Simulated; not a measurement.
# LaS2Rb, LDA with spin-orbit coupling: a self-consistent calculation at fixed positions

Program: an electronic-structure code (development build), plane waves with its own PAW datasets. The cell is a known structure type with other elements put in, at an estimated volume. It was generated, and needn't be a real material.

## Input

Lengths are in Å, energies in eV and positions fractional. Keys for the starting density, mixing and convergence are left out.

```yaml
crystal:
  lattice:
    - [2.063044, 3.573293, 0.0]
    - [-2.063044, 3.573293, 0.0]
    - [0.0, -2.382196, 7.752501]
  atoms:
    - { symbol: La, position: [0.5, 0.5, 0.5] }
    - { symbol: S, position: [0.2312, 0.2312, 0.6936] }
    - { symbol: S, position: [0.7688, 0.7688, 0.3064] }
    - { symbol: Rb, position: [0.0, 0.0, 0.0] }
kpoints:
  mp_grid: { grid: [5, 5, 3], shift: [0.0, 0.0, 0.0] }
magnetization:
  noncollinear: true
  spin_orbit: true
scf:
  occupations: { method: fermi_dirac }
hamiltonian:
  pseudopotentials: { kind: paw_fr }
  xc: lda
basis:
  ecutwfc: 420
```

## Result

- Free energy: -10999.2057 eV per cell, -2749.8014 eV per atom (its zero depends on the PAW datasets)
- Energy extrapolated to zero smearing: -10999.2057 eV per cell
- Valence electrons: 32
- k-points at the start of the run: 24
- Spin: spinor wavefunctions, with every site's spin moment under 0.01 μB

Electrons near each atom are the smooth valence density's integral over a sphere (radii in Å: La 1.40, S 1.32, Rb 1.40). The spheres may overlap, only waves up to 11 Å⁻¹ are summed, and the values aren't ionic charges.

| Atom | Electrons |
|---|---|
| La 1 | 8.26 |
| S 2 | 5.37 |
| S 3 | 5.37 |
| Rb 4 | 7.46 |

Long-wave Fourier components of the smooth valence density, as its integral over the cell times exp(-iG·r), in electrons:

| h k l | d, Å | Re | Im |
|---|---|---|---|
| 0 0 1 | 7.753 | -5.21 | 0.00 |
| 0 0 2 | 3.876 | 5.34 | 0.00 |
| 1 0 0 | 3.532 | 0.75 | 0.00 |
| 0 1 0 | 3.532 | 0.75 | 0.00 |
| 1 1 -1 | 3.532 | 0.75 | 0.00 |
| 1 0 -1 | 3.416 | 3.37 | 0.00 |
| 0 1 -1 | 3.416 | 3.37 | 0.00 |
| 1 1 0 | 3.416 | 3.37 | 0.00 |
| 1 0 1 | 3.044 | 13.3 | 0.00 |
| 1 1 -2 | 3.044 | 13.3 | 0.00 |
| 0 1 1 | 3.044 | 13.3 | 0.00 |
| 0 1 -2 | 2.834 | 2.89 | 0.00 |
| 1 0 -2 | 2.834 | 2.89 | 0.00 |
| 1 1 1 | 2.834 | 2.89 | 0.00 |

This state isn't known to be the ground state.
